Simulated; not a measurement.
# GdRh, a composed functional: a self-consistent calculation at fixed positions

Program: an electronic-structure code (development build), plane waves with its own PAW datasets. The cell matches entry 1523669 of the Crystallography Open Database, at 1.046 times its volume per atom.

## Input

Lengths are in Å, energies in eV and positions fractional. Keys for the starting density, mixing and convergence are left out.

```yaml
crystal:
  lattice:
    - [3.48652, 0.0, 0.0]
    - [0.0, 3.48652, 0.0]
    - [0.0, 0.0, 3.48652]
  atoms:
    - { symbol: Gd, position: [0.0, 0.0, 0.0] }
    - { symbol: Rh, position: [0.5, 0.5, 0.5] }
kpoints:
  mp_grid: { grid: [5, 5, 5], shift: [0.5, 0.5, 0.5] }
magnetization:
  spin_polarized: false
scf:
  occupations: { method: cold, width: 0.1228 }
  lower_state_search: "off"
hamiltonian:
  pseudopotentials: { kind: paw }
  xc:
    exchange: { pbe: { weight: 1.0, kappa: 1.123, mu: 0.1175 } }
    correlation: lyp
basis:
  ecutwfc: 420
```

## Result

- Free energy: -15519.8941 eV per cell, -7759.9471 eV per atom (its zero depends on the PAW datasets)
- Energy extrapolated to zero smearing: -15519.8780 eV per cell
- Valence electrons: 35
- k-points at the start of the run: 10
- Spin: not polarised

Electrons near each atom are the smooth valence density's integral over a sphere (radii in Å: Gd 1.40, Rh 1.40). The spheres may overlap, only waves up to 11 Å⁻¹ are summed, and the values aren't ionic charges.

| Atom | Electrons |
|---|---|
| Gd 1 | 15.95 |
| Rh 2 | 16.14 |

Long-wave Fourier components of the smooth valence density, as its integral over the cell times exp(-iG·r), in electrons:

| h k l | d, Å | Re | Im |
|---|---|---|---|
| 0 0 1 | 3.486 | -0.20 | 0.00 |
| 0 1 0 | 3.486 | -0.20 | 0.00 |
| 1 0 0 | 3.486 | -0.20 | 0.00 |
| 0 1 1 | 2.465 | 17.5 | 0.00 |
| 0 1 -1 | 2.465 | 17.5 | 0.00 |
| 1 0 1 | 2.465 | 17.5 | 0.00 |
| 1 0 -1 | 2.465 | 17.5 | 0.00 |
| 1 1 0 | 2.465 | 17.5 | 0.00 |
| 1 -1 0 | 2.465 | 17.5 | 0.00 |
| 0 0 2 | 1.743 | 10.4 | 0.00 |
| 0 2 0 | 1.743 | 10.4 | 0.00 |
| 2 0 0 | 1.743 | 10.4 | 0.00 |
| 0 1 2 | 1.559 | -0.12 | 0.00 |
| 0 1 -2 | 1.559 | -0.12 | 0.00 |

This state isn't known to be the ground state.
